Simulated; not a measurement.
# Au2O2K6, r2SCAN: a self-consistent calculation at fixed positions

Program: an electronic-structure code (development build), plane waves with its own PAW datasets. The cell is disordered. It was generated, and needn't be a real material.

## Input

Lengths are in Å, energies in eV and positions fractional. Keys for the starting density, mixing and convergence are left out.

```yaml
crystal:
  lattice:
    - [6.606774, 0.2924, -1.133179]
    - [1.02774, 7.020963, -0.291674]
    - [0.070881, -0.698227, 6.597317]
  atoms:
    - { symbol: Au, position: [0.263255, 0.418265, 0.891738] }
    - { symbol: Au, position: [0.680909, 0.062981, 0.027524] }
    - { symbol: O, position: [0.881999, 0.266094, 0.950767] }
    - { symbol: O, position: [0.472833, 0.921411, 0.202121] }
    - { symbol: K, position: [0.104476, 0.804848, 0.154079] }
    - { symbol: K, position: [0.402927, 0.431835, 0.46655] }
    - { symbol: K, position: [0.884547, 0.127463, 0.548125] }
    - { symbol: K, position: [0.419844, 0.96279, 0.603462] }
    - { symbol: K, position: [0.858916, 0.620193, 0.495858] }
    - { symbol: K, position: [0.646655, 0.622103, 0.949795] }
kpoints:
  mp_grid: { grid: [3, 3, 3], shift: [0.5, 0.0, 0.5] }
magnetization:
  spin_polarized: false
scf:
  occupations: { method: fermi_dirac }
  lower_state_search: "off"
hamiltonian:
  pseudopotentials: { kind: paw }
  xc: r2scan
basis:
  ecutwfc: 500
```

## Result

- Free energy: -36715.6993 eV per cell, -3671.5699 eV per atom (its zero depends on the PAW datasets)
- Energy extrapolated to zero smearing: -36715.6617 eV per cell
- Valence electrons: 104
- k-points at the start of the run: 14
- Spin: not polarised

Electrons near each atom are the smooth valence density's integral over a sphere (radii in Å: Au 1.40, O 0.95, K 1.40). The spheres may overlap, only waves up to 11 Å⁻¹ are summed, and the values aren't ionic charges.

| Atom | Electrons |
|---|---|
| Au 1 | 17.78 |
| Au 2 | 17.68 |
| O 3 | 5.41 |
| O 4 | 5.45 |
| K 5 | 7.87 |
| K 6 | 7.85 |
| K 7 | 7.85 |
| K 8 | 7.87 |
| K 9 | 7.84 |
| K 10 | 7.90 |

Long-wave Fourier components of the smooth valence density, as the integral over the cell of the density times exp(-iG·r), in electrons:

| h k l | d, Å | Re | Im |
|---|---|---|---|
| 0 1 0 | 6.922 | 2.76 | -7.23 |
| 1 0 0 | 6.521 | -11.1 | 5.56 |
| 0 0 1 | 6.503 | 21.0 | 5.28 |
| 1 1 0 | 5.219 | -4.88 | 19.4 |
| 0 1 -1 | 5.040 | -9.82 | 5.95 |
| 1 0 -1 | 4.961 | -10.2 | 4.74 |
| 1 1 -1 | 4.532 | -1.17 | 20.6 |
| 0 1 1 | 4.487 | 13.9 | -19.2 |
| 1 -1 0 | 4.382 | -6.55 | 20.5 |
| 1 0 1 | 4.316 | 0.13 | 4.94 |
| 1 1 1 | 3.726 | 0.22 | 9.56 |
| 1 -1 -1 | 3.668 | 4.03 | 9.26 |
| 1 -1 1 | 3.601 | -16.0 | 26.5 |
| 0 2 0 | 3.461 | 18.8 | 0.70 |

This state isn't known to be the ground state.
